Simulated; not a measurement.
# Cu2Zr4S8, PBE: a self-consistent calculation at fixed positions

Program: an electronic-structure code (development build), plane waves with its own PAW datasets. The cell is a known structure type with other elements put in, at an estimated volume. It was generated, and needn't be a real material.

## Input

Lengths are in Å, energies in eV and positions fractional. Keys for the starting density, mixing and convergence are left out.

```yaml
crystal:
  lattice:
    - [0.0, 5.095935, 5.095935]
    - [5.095935, 0.0, 5.095935]
    - [5.095935, 5.095935, 0.0]
  atoms:
    - { symbol: Cu, position: [0.125, 0.125, 0.125] }
    - { symbol: Cu, position: [0.875, 0.875, 0.875] }
    - { symbol: Zr, position: [0.5, 0.5, 0.5] }
    - { symbol: Zr, position: [0.0, 0.5, 0.5] }
    - { symbol: Zr, position: [0.5, 0.5, 0.0] }
    - { symbol: Zr, position: [0.5, 0.0, 0.5] }
    - { symbol: S, position: [0.25525, 0.25525, 0.25525] }
    - { symbol: S, position: [0.26575, 0.74475, 0.74475] }
    - { symbol: S, position: [0.25525, 0.25525, 0.73425] }
    - { symbol: S, position: [0.74475, 0.26575, 0.74475] }
    - { symbol: S, position: [0.73425, 0.25525, 0.25525] }
    - { symbol: S, position: [0.74475, 0.74475, 0.74475] }
    - { symbol: S, position: [0.25525, 0.73425, 0.25525] }
    - { symbol: S, position: [0.74475, 0.74475, 0.26575] }
kpoints:
  mp_grid: { grid: [3, 3, 3], shift: [0.0, 0.0, 0.0] }
magnetization:
  spin_polarized: false
scf:
  occupations: { method: fermi_dirac }
  lower_state_search: "off"
hamiltonian:
  pseudopotentials: { kind: paw }
  xc: pbe
basis:
  ecutwfc: 420
```

## Result

- Free energy: -37220.0985 eV per cell, -2658.5785 eV per atom (its zero depends on the PAW datasets)
- Energy extrapolated to zero smearing: -37220.0143 eV per cell
- Valence electrons: 134
- k-points at the start of the run: 4
- Spin: not polarised

Electrons near each atom are the smooth valence density's integral over a sphere (radii in Å: Cu 1.40, Zr 1.40, S 1.32). The spheres may overlap, only waves up to 11 Å⁻¹ are summed, and the values aren't ionic charges.

| Atom | Electrons |
|---|---|
| Cu 1 | 18.71 |
| Cu 2 | 18.71 |
| Zr 3 | 10.28 |
| Zr 4 | 10.28 |
| Zr 5 | 10.28 |
| Zr 6 | 10.28 |
| S 7 | 5.60 |
| S 8 | 5.60 |
| S 9 | 5.60 |
| S 10 | 5.60 |
| S 11 | 5.60 |
| S 12 | 5.60 |
| S 13 | 5.60 |
| S 14 | 5.60 |

Long-wave Fourier components of the smooth valence density, as its integral over the cell times exp(-iG·r), in electrons:

| h k l | d, Å | Re | Im |
|---|---|---|---|
| 0 0 1 | 5.884 | 3.60 | 0.00 |
| 0 1 0 | 5.884 | 3.60 | 0.00 |
| 1 0 0 | 5.884 | 3.60 | 0.00 |
| 1 1 1 | 5.884 | -3.60 | 0.00 |
| 0 1 -1 | 3.603 | 31.3 | 0.00 |
| 1 0 -1 | 3.603 | 31.3 | 0.00 |
| 1 1 2 | 3.603 | -31.3 | 0.00 |
| 1 2 1 | 3.603 | -31.3 | 0.00 |
| 1 -1 0 | 3.603 | 31.3 | 0.00 |
| 2 1 1 | 3.603 | -31.3 | 0.00 |
| 0 1 2 | 3.073 | -32.5 | 0.00 |
| 0 2 1 | 3.073 | -32.5 | 0.00 |
| 1 0 2 | 3.073 | -32.5 | 0.00 |
| 1 1 -1 | 3.073 | 32.5 | 0.00 |

This state isn't known to be the ground state.
